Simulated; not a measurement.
# Pd2ICl3, a composed functional: a self-consistent calculation at fixed positions

Program: an electronic-structure code (development build), plane waves with its own PAW datasets. The cell is a crystal's, with a point defect. It was generated, and needn't be a real material.

## Input

Lengths are in Å, energies in eV and positions fractional. Keys for the starting density, mixing and convergence are left out.

```yaml
crystal:
  lattice:
    - [3.896703, -0.002961, -0.000572]
    - [-0.002596, 3.413008, 0.000628]
    - [-0.001653, 0.002068, 11.248117]
  atoms:
    - { symbol: Pd, position: [0.977226, 0.508469, 0.991153], spin: 1.0 }
    - { symbol: Pd, position: [0.445902, 0.047399, 0.493685], spin: 1.0 }
    - { symbol: I, position: [0.192293, 0.007877, 0.13769] }
    - { symbol: Cl, position: [0.329051, 0.525499, 0.613342] }
    - { symbol: Cl, position: [0.684399, 0.46636, 0.358871] }
    - { symbol: Cl, position: [0.786823, 0.065353, 0.867398] }
kpoints:
  mp_grid: { grid: [3, 3, 1], shift: [0, 0, 0] }
magnetization:
  spin_polarized: true
scf:
  occupations: { method: fermi_dirac, width: 0.0106 }
hamiltonian:
  pseudopotentials: { kind: paw }
  xc:
    exchange: pbe
    correlation: pbe
    exx: { coeff: 0.12, omega: 0.267 }
basis:
  ecutwfc: 420
```

## Result

The hybrid ran on the mesh above. Its free energy and density were then corrected to a 5×5×2 mesh, by adding the change that a PBE run showed between the two meshes.

- Free energy: -24704.3163 eV per cell, -4117.3861 eV per atom (its zero depends on the PAW datasets)
- Valence electrons: 74
- k-points at the start of the run: 5
- Spin: collinear, with every site's spin moment under 0.01 μB

Electrons near each atom are the smooth valence density's integral over a sphere (radii in Å: Pd 1.40, I 1.40, Cl 1.28). The spheres may overlap, only waves up to 11 Å⁻¹ are summed, and the values aren't ionic charges.

| Atom | Electrons |
|---|---|
| Pd 1 | 17.51 |
| Pd 2 | 17.42 |
| I 3 | 15.17 |
| Cl 4 | 6.36 |
| Cl 5 | 6.22 |
| Cl 6 | 6.32 |

Long-wave Fourier components of the smooth valence density, as its integral over the cell times exp(-iG·r), in electrons:

| h k l | d, Å | Re | Im |
|---|---|---|---|
| 0 0 1 | 11.248 | 5.80 | -7.95 |
| 0 0 2 | 5.624 | 28.0 | -5.47 |
| 1 0 0 | 3.897 | 2.07 | -9.19 |
| 0 0 3 | 3.749 | -7.44 | -1.23 |
| 1 0 -1 | 3.682 | 37.7 | 3.58 |
| 1 0 1 | 3.682 | 25.4 | 1.18 |
| 0 1 0 | 3.413 | 6.33 | -5.52 |
| 0 1 1 | 3.266 | -9.84 | -3.36 |
| 0 1 -1 | 3.266 | -8.91 | 9.24 |
| 1 0 -2 | 3.203 | 19.7 | -0.15 |
| 1 0 2 | 3.203 | -19.9 | -4.44 |
| 0 1 2 | 2.918 | 0.11 | -9.28 |
| 0 1 -2 | 2.917 | -4.49 | 4.67 |
| 0 0 4 | 2.812 | 3.61 | 4.27 |

This state isn't known to be the ground state.
